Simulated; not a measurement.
# Zn2Sn2, r2SCAN: a self-consistent calculation at fixed positions

Program: an electronic-structure code (development build), plane waves with its own PAW datasets. The cell is a known structure type with other elements put in, then strained and with its atoms displaced. It was generated, and needn't be a real material.

## Input

Lengths are in Å, energies in eV and positions fractional. Keys for the starting density, mixing and convergence are left out.

```yaml
crystal:
  lattice:
    - [4.067056, 0.002574, -0.082777]
    - [-2.031299, 3.621035, 0.072933]
    - [-0.115138, 0.050664, 5.678434]
  atoms:
    - { symbol: Zn, position: [0.011943, 0.992766, 0.01658] }
    - { symbol: Zn, position: [0.014194, 0.030415, 0.510134] }
    - { symbol: Sn, position: [0.373408, 0.683481, 0.273272] }
    - { symbol: Sn, position: [0.725515, 0.345458, 0.782961] }
kpoints:
  mp_grid: { grid: [5, 5, 3], shift: [0.0, 0.0, 0.5] }
magnetization:
  spin_polarized: false
scf:
  occupations: { method: fermi_dirac }
  lower_state_search: "off"
hamiltonian:
  pseudopotentials: { kind: paw }
  xc: r2scan
basis:
  ecutwfc: 500
```

## Result

- Free energy: -18727.6536 eV per cell, -4681.9134 eV per atom (its zero depends on the PAW datasets)
- Energy extrapolated to zero smearing: -18727.6183 eV per cell
- Valence electrons: 52
- k-points at the start of the run: 38
- Spin: not polarised

Electrons near each atom are the smooth valence density's integral over a sphere (radii in Å: Zn 1.40, Sn 1.40). The spheres may overlap, only waves up to 11 Å⁻¹ are summed, and the values aren't ionic charges.

| Atom | Electrons |
|---|---|
| Zn 1 | 11.40 |
| Zn 2 | 11.35 |
| Sn 3 | 12.30 |
| Sn 4 | 12.29 |

Long-wave Fourier components of the smooth valence density, as its integral over the cell times exp(-iG·r), in electrons:

| h k l | d, Å | Re | Im |
|---|---|---|---|
| 0 0 1 | 5.674 | 0.67 | -0.56 |
| 0 1 0 | 3.622 | 9.22 | -0.51 |
| 1 0 0 | 3.547 | 10.4 | 1.06 |
| 1 -1 0 | 3.542 | 8.05 | 2.12 |
| 0 1 1 | 3.078 | 14.0 | -2.10 |
| 1 -1 -1 | 3.066 | -13.8 | -0.96 |
| 1 0 -1 | 3.045 | 14.4 | -1.47 |
| 0 1 -1 | 3.029 | -14.5 | 1.11 |
| 1 0 1 | 2.972 | -13.0 | 6.63 |
| 1 -1 1 | 2.947 | 11.7 | -7.20 |
| 0 0 2 | 2.837 | 1.57 | 2.66 |
| 1 -1 -2 | 2.264 | 20.0 | 3.03 |
| 0 1 2 | 2.253 | 19.4 | -6.14 |
| 1 0 -2 | 2.245 | 19.9 | 1.46 |

This state isn't known to be the ground state.
